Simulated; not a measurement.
# Eu4Ga4Sn4, PBE: a self-consistent calculation at fixed positions

Program: an electronic-structure code (development build), plane waves with its own PAW datasets. The cell matches entry 4339610 of the Crystallography Open Database, at 0.988 times its volume per atom.

## Input

Lengths are in Å, energies in eV and positions fractional. Keys for the starting density, mixing and convergence are left out.

```yaml
crystal:
  lattice:
    - [4.506561, 0.0, 0.0]
    - [-2.253281, 3.902798, 0.0]
    - [0.0, 0.0, 17.996164]
  atoms:
    - { symbol: Eu, position: [0.0, 0.0, 0.0] }
    - { symbol: Eu, position: [0.0, 0.0, 0.5] }
    - { symbol: Eu, position: [0.0, 0.0, 0.25] }
    - { symbol: Eu, position: [0.0, 0.0, 0.75] }
    - { symbol: Ga, position: [0.6667, 0.3333, 0.16205] }
    - { symbol: Ga, position: [0.3334, 0.6667, 0.66205] }
    - { symbol: Ga, position: [0.6667, 0.3333, 0.33795] }
    - { symbol: Ga, position: [0.3333, 0.6666, 0.83795] }
    - { symbol: Sn, position: [0.3333, 0.6667, 0.11684] }
    - { symbol: Sn, position: [0.6666, 0.3333, 0.61684] }
    - { symbol: Sn, position: [0.3333, 0.6667, 0.38316] }
    - { symbol: Sn, position: [0.6667, 0.3334, 0.88316] }
kpoints:
  mp_grid: { grid: [5, 5, 1], shift: [0.0, 0.0, 0.5] }
magnetization:
  spin_polarized: false
scf:
  occupations: { method: fermi_dirac }
  lower_state_search: "off"
hamiltonian:
  pseudopotentials: { kind: paw }
  xc: pbe
basis:
  ecutwfc: 420
```

## Result

- Free energy: -74275.2550 eV per cell, -6189.6046 eV per atom (its zero depends on the PAW datasets)
- Energy extrapolated to zero smearing: -74273.4876 eV per cell
- Valence electrons: 176
- k-points at the start of the run: 9
- Spin: not polarised

Electrons near each atom are the smooth valence density's integral over a sphere (radii in Å: Eu 1.40, Ga 1.40, Sn 1.40). The spheres may overlap, only waves up to 11 Å⁻¹ are summed, and the values aren't ionic charges.

| Atom | Electrons |
|---|---|
| Eu 1 | 14.67 |
| Eu 2 | 14.67 |
| Eu 3 | 14.81 |
| Eu 4 | 14.81 |
| Ga 5 | 12.08 |
| Ga 6 | 12.08 |
| Ga 7 | 12.08 |
| Ga 8 | 12.08 |
| Sn 9 | 12.35 |
| Sn 10 | 12.35 |
| Sn 11 | 12.35 |
| Sn 12 | 12.35 |

Long-wave Fourier components of the smooth valence density, as its integral over the cell times exp(-iG·r), in electrons:

| h k l | d, Å | Re | Im |
|---|---|---|---|
| 0 0 2 | 8.998 | -16.9 | 0.00 |
| 0 0 4 | 4.499 | -16.8 | 0.00 |
| 0 1 0 | 3.903 | 6.32 | 0.00 |
| 1 0 0 | 3.903 | 6.32 | 0.00 |
| 1 -1 0 | 3.903 | 6.31 | 0.00 |
| 0 1 1 | 3.814 | -7.39 | -0.01 |
| 0 1 -1 | 3.814 | 7.38 | 0.01 |
| 1 0 1 | 3.814 | 7.39 | -0.01 |
| 1 0 -1 | 3.814 | -7.38 | 0.01 |
| 1 -1 1 | 3.814 | -7.39 | 0.02 |
| 1 -1 -1 | 3.814 | 7.39 | -0.02 |
| 0 1 2 | 3.580 | 6.92 | -0.01 |
| 0 1 -2 | 3.580 | 6.92 | 0.01 |
| 1 0 2 | 3.580 | 6.92 | 0.01 |

This state isn't known to be the ground state.
